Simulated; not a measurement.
# Pd12Hf4, r2SCAN: a self-consistent calculation at fixed positions

Program: an electronic-structure code (development build), plane waves with its own PAW datasets. The cell matches entry 1523506 of the Crystallography Open Database, at 1.004 times its volume per atom.

## Input

Lengths are in Å, energies in eV and positions fractional. Keys for the starting density, mixing and convergence are left out.

```yaml
crystal:
  lattice:
    - [5.6028666, 0.0, 0.0]
    - [-2.8014333, 4.85222267, 0.0]
    - [0.0, 0.0, 9.204924]
  atoms:
    - { symbol: Pd, position: [0.5, 0.0, 0.0] }
    - { symbol: Pd, position: [0.5, 0.5, 0.5] }
    - { symbol: Pd, position: [0.0, 0.5, 0.0] }
    - { symbol: Pd, position: [0.5, 0.0, 0.5] }
    - { symbol: Pd, position: [0.5, 0.5, 0.0] }
    - { symbol: Pd, position: [0.0, 0.5, 0.5] }
    - { symbol: Pd, position: [0.833, 0.666, 0.25] }
    - { symbol: Pd, position: [0.167, 0.833, 0.75] }
    - { symbol: Pd, position: [0.334, 0.167, 0.25] }
    - { symbol: Pd, position: [0.167, 0.334, 0.75] }
    - { symbol: Pd, position: [0.833, 0.167, 0.25] }
    - { symbol: Pd, position: [0.666, 0.833, 0.75] }
    - { symbol: Hf, position: [0.3333, 0.6667, 0.25] }
    - { symbol: Hf, position: [0.6666, 0.3333, 0.75] }
    - { symbol: Hf, position: [0.0, 0.0, 0.0] }
    - { symbol: Hf, position: [0.0, 0.0, 0.5] }
kpoints:
  mp_grid: { grid: [4, 4, 2], shift: [0.0, 0.0, 0.0] }
magnetization:
  spin_polarized: false
scf:
  occupations: { method: fermi_dirac }
  lower_state_search: "off"
hamiltonian:
  pseudopotentials: { kind: paw }
  xc: r2scan
basis:
  ecutwfc: 500
```

## Result

- Free energy: -146775.3850 eV per cell, -9173.4616 eV per atom (its zero depends on the PAW datasets)
- Energy extrapolated to zero smearing: -146775.3475 eV per cell
- Valence electrons: 320
- k-points at the start of the run: 14
- Spin: not polarised

Electrons near each atom are the smooth valence density's integral over a sphere (radii in Å: Pd 1.40, Hf 1.40). The spheres may overlap, only waves up to 11 Å⁻¹ are summed, and the values aren't ionic charges.

| Atom | Electrons |
|---|---|
| Pd 1 | 17.52 |
| Pd 2 | 17.52 |
| Pd 3 | 17.52 |
| Pd 4 | 17.52 |
| Pd 5 | 17.52 |
| Pd 6 | 17.52 |
| Pd 7 | 17.52 |
| Pd 8 | 17.52 |
| Pd 9 | 17.52 |
| Pd 10 | 17.52 |
| Pd 11 | 17.52 |
| Pd 12 | 17.52 |
| Hf 13 | 23.98 |
| Hf 14 | 23.98 |
| Hf 15 | 23.98 |
| Hf 16 | 23.98 |

Long-wave Fourier components of the smooth valence density, as its integral over the cell times exp(-iG·r), in electrons:

| h k l | d, Å | Re | Im |
|---|---|---|---|
| 1 0 0 | 4.852 | 6.51 | -0.01 |
| 1 -1 0 | 4.852 | 6.51 | -0.01 |
| 0 1 0 | 4.852 | 6.52 | 0.00 |
| 1 0 1 | 4.292 | -11.0 | -0.01 |
| 1 0 -1 | 4.292 | 11.0 | 0.01 |
| 1 -1 1 | 4.292 | 11.0 | 0.01 |
| 1 -1 -1 | 4.292 | -11.0 | -0.01 |
| 0 1 1 | 4.292 | 11.0 | 0.00 |
| 0 1 -1 | 4.292 | -11.0 | 0.00 |
| 1 0 2 | 3.339 | 17.7 | 0.01 |
| 1 0 -2 | 3.339 | 17.7 | 0.01 |
| 1 -1 2 | 3.339 | 17.7 | 0.01 |
| 1 -1 -2 | 3.339 | 17.7 | 0.01 |
| 0 1 2 | 3.339 | 17.7 | 0.00 |

This state isn't known to be the ground state.
